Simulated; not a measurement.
# NaK, r2SCAN: a self-consistent calculation at fixed positions

Program: an electronic-structure code (development build), plane waves with its own PAW datasets. The cell is a known structure type with other elements put in, at an estimated volume. It was generated, and needn't be a real material.

## Input

Lengths are in Å, energies in eV and positions fractional. Keys for the starting density, mixing and convergence are left out.

```yaml
crystal:
  lattice:
    - [0.0, 3.164777, 3.164777]
    - [3.164777, 0.0, 3.164777]
    - [3.164777, 3.164777, 0.0]
  atoms:
    - { symbol: Na, position: [0.0, 0.0, 0.0] }
    - { symbol: K, position: [0.5, 0.5, 0.5] }
kpoints:
  mp_grid: { grid: [5, 5, 5], shift: [0.0, 0.0, 0.0] }
magnetization:
  spin_polarized: false
scf:
  occupations: { method: methfessel_paxton, width: 0.1628 }
  lower_state_search: "off"
hamiltonian:
  pseudopotentials: { kind: paw }
  xc: r2scan
basis:
  ecutwfc: 500
```

## Result

- Free energy: -3029.9199 eV per cell, -1514.9599 eV per atom (its zero depends on the PAW datasets)
- Energy extrapolated to zero smearing: -3029.9179 eV per cell
- Valence electrons: 18
- k-points at the start of the run: 10
- Spin: not polarised

Electrons near each atom are the smooth valence density's integral over a sphere (radii in Å: Na 1.40, K 1.40). The spheres may overlap, only waves up to 11 Å⁻¹ are summed, and the values aren't ionic charges.

| Atom | Electrons |
|---|---|
| Na 1 | 8.31 |
| K 2 | 7.89 |

Long-wave Fourier components of the smooth valence density, as its integral over the cell times exp(-iG·r), in electrons:

| h k l | d, Å | Re | Im |
|---|---|---|---|
| 0 0 1 | 3.654 | 1.28 | 0.00 |
| 0 1 0 | 3.654 | 1.28 | 0.00 |
| 1 0 0 | 3.654 | 1.28 | 0.00 |
| 1 1 1 | 3.654 | 1.28 | 0.00 |
| 0 1 1 | 3.165 | 11.9 | 0.00 |
| 1 0 1 | 3.165 | 11.9 | 0.00 |
| 1 1 0 | 3.165 | 11.9 | 0.00 |
| 0 1 -1 | 2.238 | 9.36 | 0.00 |
| 1 0 -1 | 2.238 | 9.36 | 0.00 |
| 1 1 2 | 2.238 | 9.36 | 0.00 |
| 1 2 1 | 2.238 | 9.36 | 0.00 |
| 1 -1 0 | 2.238 | 9.36 | 0.00 |
| 2 1 1 | 2.238 | 9.36 | 0.00 |
| 0 1 2 | 1.908 | 2.45 | 0.00 |

This state isn't known to be the ground state.
